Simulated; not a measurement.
# Se4Au4Sc4, PBE: a self-consistent calculation at fixed positions

Program: an electronic-structure code (development build), plane waves with its own PAW datasets. The cell is a known structure type with other elements put in, then strained and with its atoms displaced. It was generated, and needn't be a real material.

## Input

Lengths are in Å, energies in eV and positions fractional. Keys for the starting density, mixing and convergence are left out.

```yaml
crystal:
  lattice:
    - [7.03045, -0.102207, -0.101615]
    - [-0.063404, 4.316843, -0.035087]
    - [-0.118123, -0.065748, 7.948819]
  atoms:
    - { symbol: Se, position: [0.307773, 0.27169, 0.115874] }
    - { symbol: Se, position: [0.196723, 0.741731, 0.597827] }
    - { symbol: Se, position: [0.83154, 0.229975, 0.379064] }
    - { symbol: Se, position: [0.714881, 0.806585, 0.893015] }
    - { symbol: Au, position: [0.664215, 0.208104, 0.091478] }
    - { symbol: Au, position: [0.836332, 0.725394, 0.578125] }
    - { symbol: Au, position: [0.189718, 0.281316, 0.410344] }
    - { symbol: Au, position: [0.3289, 0.797898, 0.944284] }
    - { symbol: Sc, position: [0.508224, 0.279346, 0.684091] }
    - { symbol: Sc, position: [0.023258, 0.721996, 0.195338] }
    - { symbol: Sc, position: [0.000552, 0.300075, 0.822653] }
    - { symbol: Sc, position: [0.529052, 0.703761, 0.324241] }
kpoints:
  mp_grid: { grid: [3, 4, 3], shift: [0.0, 0.0, 0.5] }
magnetization:
  spin_polarized: false
scf:
  occupations: { method: fermi_dirac }
  lower_state_search: "off"
hamiltonian:
  pseudopotentials: { kind: paw }
  xc: pbe
basis:
  ecutwfc: 420
```

## Result

- Free energy: -83020.8415 eV per cell, -6918.4035 eV per atom (its zero depends on the PAW datasets)
- Energy extrapolated to zero smearing: -83020.6876 eV per cell
- Valence electrons: 184
- k-points at the start of the run: 19
- Spin: not polarised

Electrons near each atom are the smooth valence density's integral over a sphere (radii in Å: Se 1.40, Au 1.40, Sc 1.40). The spheres may overlap, only waves up to 11 Å⁻¹ are summed, and the values aren't ionic charges.

| Atom | Electrons |
|---|---|
| Se 1 | 15.31 |
| Se 2 | 15.17 |
| Se 3 | 15.23 |
| Se 4 | 15.20 |
| Au 5 | 18.09 |
| Au 6 | 18.03 |
| Au 7 | 18.11 |
| Au 8 | 17.97 |
| Sc 9 | 9.33 |
| Sc 10 | 9.44 |
| Sc 11 | 9.37 |
| Sc 12 | 9.43 |

Long-wave Fourier components of the smooth valence density, as its integral over the cell times exp(-iG·r), in electrons:

| h k l | d, Å | Re | Im |
|---|---|---|---|
| 0 0 1 | 7.945 | -0.03 | -7.16 |
| 1 0 0 | 7.026 | 1.88 | -1.26 |
| 1 0 -1 | 5.343 | -23.4 | -1.07 |
| 1 0 1 | 5.187 | -30.1 | 1.56 |
| 0 1 0 | 4.315 | -1.04 | -0.47 |
| 0 0 2 | 3.973 | 19.5 | -0.59 |
| 0 1 -1 | 3.819 | 42.8 | -3.65 |
| 0 1 1 | 3.765 | -17.4 | 0.54 |
| 1 -1 0 | 3.726 | -4.30 | 4.64 |
| 1 1 0 | 3.629 | -7.13 | 10.3 |
| 2 0 0 | 3.513 | -37.1 | 2.23 |
| 1 0 -2 | 3.503 | 4.20 | -10.8 |
| 1 0 2 | 3.415 | -8.25 | 0.12 |
| 1 -1 -1 | 3.375 | -17.1 | 4.12 |

This state isn't known to be the ground state.
